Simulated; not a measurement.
# Cr8O15FH8, PBE: a self-consistent calculation at fixed positions

Program: an electronic-structure code (development build), plane waves with its own PAW datasets. The cell is a crystal's, with a point defect. It was generated, and needn't be a real material.

## Input

Lengths are in Å, energies in eV and positions fractional. Keys for the starting density, mixing and convergence are left out.

```yaml
crystal:
  lattice:
    - [9.780218, -0.150373, -0.021264]
    - [-0.072913, 4.32763, 2.92495]
    - [0.059983, -4.408809, 3.042934]
  atoms:
    - { symbol: Cr, position: [0.989944, 0.651858, 0.417237] }
    - { symbol: Cr, position: [0.997463, 0.140832, 0.872169] }
    - { symbol: Cr, position: [0.511094, 0.658697, 0.360719] }
    - { symbol: Cr, position: [0.487387, 0.14251, 0.876416] }
    - { symbol: Cr, position: [0.231778, 0.0931, 0.385602] }
    - { symbol: Cr, position: [0.261065, 0.607574, 0.837315] }
    - { symbol: Cr, position: [0.734751, 0.112058, 0.381392] }
    - { symbol: Cr, position: [0.743474, 0.638281, 0.875945] }
    - { symbol: O, position: [0.179247, 0.716458, 0.254319] }
    - { symbol: O, position: [0.188068, 0.243479, 0.760492] }
    - { symbol: O, position: [0.670062, 0.740889, 0.262187] }
    - { symbol: O, position: [0.690081, 0.254624, 0.771601] }
    - { symbol: O, position: [0.442045, 0.019966, 0.478828] }
    - { symbol: O, position: [0.436029, 0.527654, 0.979431] }
    - { symbol: O, position: [0.939137, 0.007416, 0.501906] }
    - { symbol: F, position: [0.932385, 0.531864, 0.969369] }
    - { symbol: O, position: [0.331278, 0.485828, 0.511315] }
    - { symbol: O, position: [0.333993, 0.01395, 0.984167] }
    - { symbol: O, position: [0.823385, 0.470839, 0.520119] }
    - { symbol: O, position: [0.830507, 0.999776, 0.995815] }
    - { symbol: O, position: [0.073487, 0.207511, 0.217557] }
    - { symbol: O, position: [0.073031, 0.746514, 0.755406] }
    - { symbol: O, position: [0.587804, 0.234461, 0.26997] }
    - { symbol: O, position: [0.589026, 0.767156, 0.771907] }
    - { symbol: H, position: [0.282656, 0.60749, 0.398533] }
    - { symbol: H, position: [0.261292, 0.108416, 0.867104] }
    - { symbol: H, position: [0.75493, 0.590417, 0.418833] }
    - { symbol: H, position: [0.761219, 0.086331, 0.885969] }
    - { symbol: H, position: [0.009256, 0.145942, 0.352733] }
    - { symbol: H, position: [0.002993, 0.662123, 0.863764] }
    - { symbol: H, position: [0.526218, 0.153174, 0.363107] }
    - { symbol: H, position: [0.518654, 0.638065, 0.882114] }
kpoints:
  mp_grid: { grid: [2, 4, 4], shift: [0.0, 0.5, 0.5] }
magnetization:
  spin_polarized: false
scf:
  occupations: { method: fermi_dirac, width: 0.0206 }
  lower_state_search: "off"
hamiltonian:
  pseudopotentials: { kind: paw }
  xc: pbe
basis:
  ecutwfc: 420
```

## Result

- Free energy: -36464.0649 eV per cell, -1139.5020 eV per atom (its zero depends on the PAW datasets)
- Energy extrapolated to zero smearing: -36464.0410 eV per cell
- Valence electrons: 217
- k-points at the start of the run: 16
- Spin: not polarised

Electrons near each atom are the smooth valence density's integral over a sphere (radii in Å: Cr 1.40, O 0.95, F 0.96, H 0.66). The spheres may overlap, only waves up to 11 Å⁻¹ are summed, and the values aren't ionic charges.

| Atom | Electrons |
|---|---|
| Cr 1 | 14.01 |
| Cr 2 | 14.09 |
| Cr 3 | 14.27 |
| Cr 4 | 14.03 |
| Cr 5 | 13.86 |
| Cr 6 | 14.29 |
| Cr 7 | 14.42 |
| Cr 8 | 14.43 |
| O 9 | 5.66 |
| O 10 | 5.79 |
| O 11 | 5.81 |
| O 12 | 5.71 |
| O 13 | 5.72 |
| O 14 | 5.78 |
| O 15 | 5.76 |
| F 16 | 6.81 |
| O 17 | 5.84 |
| O 18 | 5.80 |
| O 19 | 5.81 |
| O 20 | 5.83 |
| O 21 | 5.82 |
| O 22 | 5.85 |
| O 23 | 5.95 |
| O 24 | 5.76 |
| H 25 | 0.75 |
| H 26 | 0.79 |
| H 27 | 0.67 |
| H 28 | 0.82 |
| H 29 | 0.89 |
| H 30 | 0.98 |
| H 31 | 1.19 |
| H 32 | 0.83 |

Long-wave Fourier components of the smooth valence density, as its integral over the cell times exp(-iG·r), in electrons:

| h k l | d, Å | Re | Im |
|---|---|---|---|
| 1 0 0 | 9.777 | -0.61 | 2.82 |
| 0 0 1 | 4.990 | -1.53 | 7.66 |
| 2 0 0 | 4.888 | 1.85 | -2.60 |
| 0 1 0 | 4.865 | 4.07 | 2.78 |
| 1 0 1 | 4.468 | 1.06 | 4.46 |
| 1 0 -1 | 4.420 | -4.35 | -3.16 |
| 1 -1 0 | 4.393 | 2.96 | 0.03 |
| 0 1 -1 | 4.365 | -5.77 | 5.80 |
| 1 1 0 | 4.319 | -1.80 | -0.98 |
| 1 -1 1 | 4.032 | 5.89 | 3.52 |
| 1 1 -1 | 3.941 | 1.53 | -0.22 |
| 2 0 1 | 3.515 | -6.37 | 2.18 |
| 2 -1 0 | 3.485 | 1.92 | -6.46 |
| 2 0 -1 | 3.469 | 10.8 | 7.19 |

This state isn't known to be the ground state.
